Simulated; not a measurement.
# V4Cl4O4, r2SCAN +U: a self-consistent calculation at fixed positions

Program: an electronic-structure code (development build), plane waves with its own PAW datasets. The cell matches entry 2106692 of the Crystallography Open Database, at 0.995 times its volume per atom.

## Input

Lengths are in Å, energies in eV and positions fractional. Keys for the starting density, mixing and convergence are left out.

```yaml
crystal:
  lattice:
    - [3.77403893, 3.29479589, 0.0]
    - [0.0, 3.29479589, 7.89752591]
    - [3.77403893, 0.0, 7.89752591]
  atoms:
    - { symbol: V, position: [0.1926, 0.3074, 0.8074] }
    - { symbol: V, position: [0.6926, 0.8074, 0.3074] }
    - { symbol: V, position: [0.3074, 0.6926, 0.1926] }
    - { symbol: V, position: [0.8074, 0.1926, 0.6926] }
    - { symbol: Cl, position: [0.33605, 0.66395, 0.66395] }
    - { symbol: Cl, position: [0.83605, 0.16395, 0.16395] }
    - { symbol: Cl, position: [0.16395, 0.33605, 0.33605] }
    - { symbol: Cl, position: [0.66395, 0.83605, 0.83605] }
    - { symbol: O, position: [0.0229, 0.9771, 0.9771] }
    - { symbol: O, position: [0.5229, 0.4771, 0.4771] }
    - { symbol: O, position: [0.4771, 0.0229, 0.0229] }
    - { symbol: O, position: [0.9771, 0.5229, 0.5229] }
kpoints:
  mp_grid: { grid: [4, 4, 4], shift: [0.5, 0.5, 0.0] }
magnetization:
  spin_polarized: true
scf:
  occupations: { method: fermi_dirac }
hamiltonian:
  pseudopotentials: { kind: paw }
  xc: r2scan
  hubbard:
    projectors: all-electron-ortho-atomic
    sites: [{ species: V, l: d, u_eff: 5.31 }]
basis:
  ecutwfc: 500
```

## Result

- Free energy: -18281.7444 eV per cell, -1523.4787 eV per atom (its zero depends on the PAW datasets)
- Energy extrapolated to zero smearing: -18281.7444 eV per cell
- Valence electrons: 104
- k-points at the start of the run: 32 (the crystal's symmetry wasn't imposed)
- Spin: collinear
- Total spin moment of the cell: about 0.0 μB

Electrons near each atom are the smooth valence density's integral over a sphere (radii in Å: V 1.40, Cl 1.28, O 0.95). The spheres may overlap, only waves up to 11 Å⁻¹ are summed, and the values aren't ionic charges. The spin moments are the program's own, from other spheres that don't overlap.

| Atom | Electrons | Spin moment, μB |
|---|---|---|
| V 1 | 12.49 | 1.56 |
| V 2 | 12.49 | -1.56 |
| V 3 | 12.49 | -1.56 |
| V 4 | 12.49 | 1.56 |
| Cl 5 | 6.33 | 0.00 |
| Cl 6 | 6.33 | 0.00 |
| Cl 7 | 6.33 | 0.00 |
| Cl 8 | 6.33 | 0.00 |
| O 9 | 5.87 | 0.00 |
| O 10 | 5.87 | 0.00 |
| O 11 | 5.87 | 0.00 |
| O 12 | 5.87 | 0.00 |

Long-wave Fourier components of the smooth valence density, as its integral over the cell times exp(-iG·r), in electrons:

| h k l | d, Å | Re | Im |
|---|---|---|---|
| 0 1 1 | 7.897 | 45.9 | 0.00 |
| 0 2 2 | 3.949 | 11.7 | 0.00 |
| 1 1 2 | 3.405 | 0.00 | -32.4 |
| 1 -1 0 | 3.405 | 0.00 | 32.4 |
| 1 0 -1 | 3.041 | 0.00 | -14.0 |
| 1 2 1 | 3.041 | 0.00 | 14.0 |
| 1 2 3 | 2.728 | 0.00 | -11.3 |
| 1 -2 -1 | 2.728 | 0.00 | 11.3 |
| 0 3 3 | 2.632 | 5.47 | 0.00 |
| 1 -1 -2 | 2.530 | 0.00 | -45.8 |
| 1 3 2 | 2.530 | 0.00 | 45.8 |
| 0 1 -1 | 2.482 | -2.40 | 0.00 |
| 2 1 1 | 2.482 | -2.40 | 0.00 |
| 0 0 2 | 2.368 | -10.1 | 0.00 |

This state isn't known to be the ground state.
